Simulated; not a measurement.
# N2Ti2I2, a composed functional: a self-consistent calculation at fixed positions

Program: an electronic-structure code (development build), plane waves with its own PAW datasets. The cell is strained, with displaced atoms. It was generated, and needn't be a real material.

## Input

Lengths are in Å, energies in eV and positions fractional. Keys for the starting density, mixing and convergence are left out.

```yaml
crystal:
  lattice:
    - [3.911462, -0.000654, 0.000698]
    - [-0.000583, 3.487867, 0.00113]
    - [0.001585, 0.002879, 8.888888]
  atoms:
    - { symbol: "N", position: [0.99135, 0.015338, 0.952145] }
    - { symbol: "N", position: [0.488793, 0.510522, 0.036078] }
    - { symbol: Ti, position: [0.99996, 0.544982, 0.0911] }
    - { symbol: Ti, position: [0.494573, 0.984988, 0.9245] }
    - { symbol: I, position: [0.00528, 0.988256, 0.326812] }
    - { symbol: I, position: [0.498246, 0.539786, 0.695458] }
kpoints:
  mp_grid: { grid: [5, 5, 2], shift: [0.5, 0.5, 0.0] }
magnetization:
  spin_polarized: false
scf:
  occupations: { method: fermi_dirac }
  lower_state_search: "off"
hamiltonian:
  pseudopotentials: { kind: paw }
  xc: { exchange: { pbe: 0.83, slater: 0.17 }, correlation: pbe }
basis:
  ecutwfc: 420
```

## Result

- Free energy: -20695.3694 eV per cell, -3449.2282 eV per atom (its zero depends on the PAW datasets)
- Energy extrapolated to zero smearing: -20695.3689 eV per cell
- Valence electrons: 68
- k-points at the start of the run: 26
- Spin: not polarised

Electrons near each atom are the smooth valence density's integral over a sphere (radii in Å: N 1.02, Ti 1.40, I 1.40). The spheres may overlap, only waves up to 11 Å⁻¹ are summed, and the values aren't ionic charges.

| Atom | Electrons |
|---|---|
| N 1 | 4.92 |
| N 2 | 4.99 |
| Ti 3 | 11.39 |
| Ti 4 | 11.79 |
| I 5 | 15.17 |
| I 6 | 15.20 |

Long-wave Fourier components of the smooth valence density, as its integral over the cell times exp(-iG·r), in electrons:

| h k l | d, Å | Re | Im |
|---|---|---|---|
| 0 0 1 | 8.889 | 15.9 | 0.32 |
| 0 0 2 | 4.444 | -1.18 | 2.14 |
| 1 0 0 | 3.912 | -0.03 | -0.90 |
| 1 0 1 | 3.581 | -2.18 | -27.3 |
| 1 0 -1 | 3.580 | -1.73 | 27.1 |
| 0 1 0 | 3.488 | 0.61 | 6.62 |
| 0 1 1 | 3.248 | -1.76 | -8.96 |
| 0 1 -1 | 3.246 | -0.11 | 11.2 |
| 0 0 3 | 2.963 | 23.3 | -3.38 |
| 1 0 2 | 2.937 | 0.73 | 5.58 |
| 1 0 -2 | 2.936 | 0.38 | -5.45 |
| 0 1 2 | 2.745 | 5.03 | 26.8 |
| 0 1 -2 | 2.743 | 0.33 | -28.9 |
| 1 -1 0 | 2.604 | 10.8 | 0.82 |

This state isn't known to be the ground state.
